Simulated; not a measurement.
# Si3Pt6, PBE: a self-consistent calculation at fixed positions

Program: an electronic-structure code (development build), plane waves with its own PAW datasets. The cell is a known structure type with other elements put in, then strained and with its atoms displaced. It was generated, and needn't be a real material.

## Input

Lengths are in Å, energies in eV and positions fractional. Keys for the starting density, mixing and convergence are left out.

```yaml
crystal:
  lattice:
    - [6.683916, -0.155423, 0.07672]
    - [-3.476558, 5.620278, -0.081262]
    - [0.036381, -0.023492, 3.272703]
  atoms:
    - { symbol: Si, position: [0.009312, 0.999435, 0.515141] }
    - { symbol: Si, position: [0.331634, 0.65692, 0.97546] }
    - { symbol: Si, position: [0.668042, 0.336984, 0.999931] }
    - { symbol: Pt, position: [0.615907, 0.005394, 0.506454] }
    - { symbol: Pt, position: [0.396904, 0.391489, 0.46678] }
    - { symbol: Pt, position: [0.997284, 0.59749, 0.497012] }
    - { symbol: Pt, position: [0.249383, 0.002805, 0.000724] }
    - { symbol: Pt, position: [0.746324, 0.742072, 0.996978] }
    - { symbol: Pt, position: [0.99081, 0.24433, 0.999151] }
kpoints:
  mp_grid: { grid: [3, 3, 6], shift: [0.5, 0.5, 0.0] }
magnetization:
  spin_polarized: false
scf:
  occupations: { method: fermi_dirac }
  lower_state_search: "off"
hamiltonian:
  pseudopotentials: { kind: paw }
  xc: pbe
basis:
  ecutwfc: 420
```

## Result

- Free energy: -77048.9705 eV per cell, -8560.9967 eV per atom (its zero depends on the PAW datasets)
- Energy extrapolated to zero smearing: -77048.9334 eV per cell
- Valence electrons: 120
- k-points at the start of the run: 28
- Spin: not polarised

Electrons near each atom are the smooth valence density's integral over a sphere (radii in Å: Si 1.40, Pt 1.40). The spheres may overlap, only waves up to 11 Å⁻¹ are summed, and the values aren't ionic charges.

| Atom | Electrons |
|---|---|
| Si 1 | 5.02 |
| Si 2 | 3.81 |
| Si 3 | 3.99 |
| Pt 4 | 17.23 |
| Pt 5 | 17.32 |
| Pt 6 | 17.25 |
| Pt 7 | 17.51 |
| Pt 8 | 17.52 |
| Pt 9 | 17.52 |

Long-wave Fourier components of the smooth valence density, as the integral over the cell of the density times exp(-iG·r), in electrons:

| h k l | d, Å | Re | Im |
|---|---|---|---|
| 1 -1 0 | 5.842 | 6.74 | -0.28 |
| 1 0 0 | 5.602 | 6.75 | 1.95 |
| 0 1 0 | 5.537 | 5.80 | -1.70 |
| 2 -1 0 | 3.338 | -26.0 | -2.58 |
| 1 -2 0 | 3.297 | -22.5 | 2.57 |
| 0 0 1 | 3.272 | 1.41 | -1.59 |
| 1 1 0 | 3.168 | -21.8 | 1.75 |
| 2 -2 0 | 2.921 | 5.10 | -2.65 |
| 1 -1 1 | 2.888 | 14.2 | -2.53 |
| 1 0 1 | 2.839 | 12.0 | 1.01 |
| 0 1 -1 | 2.834 | 15.7 | -1.67 |
| 1 -1 -1 | 2.823 | 15.4 | 1.68 |
| 1 0 -1 | 2.811 | 15.3 | -1.56 |
| 2 0 0 | 2.801 | 3.89 | 0.53 |

This state isn't known to be the ground state.
